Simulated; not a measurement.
# Mo6Sn2, PBE: a self-consistent calculation at fixed positions

Program: an electronic-structure code (development build), plane waves with its own PAW datasets. The cell is strained, with displaced atoms. It was generated, and needn't be a real material.

## Input

Lengths are in Å, energies in eV and positions fractional. Keys for the starting density, mixing and convergence are left out.

```yaml
crystal:
  lattice:
    - [4.791266, 0.077087, -0.093115]
    - [0.077087, 5.221584, 0.017686]
    - [-0.093115, 0.017686, 4.837113]
  atoms:
    - { symbol: Mo, position: [0.251155, 0.999182, 0.51723] }
    - { symbol: Mo, position: [0.511603, 0.755106, 0.996319] }
    - { symbol: Mo, position: [0.740787, 0.017052, 0.512273] }
    - { symbol: Mo, position: [0.488749, 0.264044, 0.998917] }
    - { symbol: Mo, position: [0.996024, 0.511228, 0.74986] }
    - { symbol: Mo, position: [0.977515, 0.493812, 0.259118] }
    - { symbol: Sn, position: [0.024701, 0.992256, 0.997906] }
    - { symbol: Sn, position: [0.523748, 0.498412, 0.507353] }
kpoints:
  mp_grid: { grid: [4, 4, 4], shift: [0.0, 0.0, 0.0] }
magnetization:
  spin_polarized: false
scf:
  occupations: { method: fermi_dirac, width: 0.0115 }
  lower_state_search: "off"
hamiltonian:
  pseudopotentials: { kind: paw }
  xc: pbe
basis:
  ecutwfc: 420
```

## Result

- Free energy: -41781.2561 eV per cell, -5222.6570 eV per atom (its zero depends on the PAW datasets)
- Energy extrapolated to zero smearing: -41781.2545 eV per cell
- Valence electrons: 112
- k-points at the start of the run: 36
- Spin: not polarised

Electrons near each atom are the smooth valence density's integral over a sphere (radii in Å: Mo 1.40, Sn 1.40). The spheres may overlap, only waves up to 11 Å⁻¹ are summed, and the values aren't ionic charges.

| Atom | Electrons |
|---|---|
| Mo 1 | 13.17 |
| Mo 2 | 13.02 |
| Mo 3 | 13.16 |
| Mo 4 | 13.00 |
| Mo 5 | 13.18 |
| Mo 6 | 13.15 |
| Sn 7 | 12.96 |
| Sn 8 | 13.04 |

Long-wave Fourier components of the smooth valence density, as its integral over the cell times exp(-iG·r), in electrons:

| h k l | d, Å | Re | Im |
|---|---|---|---|
| 0 1 0 | 5.220 | -0.69 | -0.32 |
| 0 0 1 | 4.834 | -0.54 | 3.05 |
| 1 0 0 | 4.787 | -0.79 | 1.77 |
| 1 1 0 | 3.584 | 0.10 | -3.52 |
| 0 1 1 | 3.561 | -0.47 | 2.92 |
| 0 1 -1 | 3.533 | 1.71 | 0.14 |
| 1 -1 0 | 3.475 | 0.50 | -5.13 |
| 1 0 -1 | 3.470 | -0.85 | -2.34 |
| 1 0 1 | 3.337 | 1.72 | -3.28 |
| 1 1 -1 | 2.912 | 0.78 | 0.02 |
| 1 -1 -1 | 2.867 | 3.06 | -0.48 |
| 1 1 1 | 2.847 | -1.72 | 0.69 |
| 1 -1 1 | 2.778 | 3.22 | 0.21 |
| 0 2 0 | 2.610 | 27.5 | 0.66 |

This state isn't known to be the ground state.
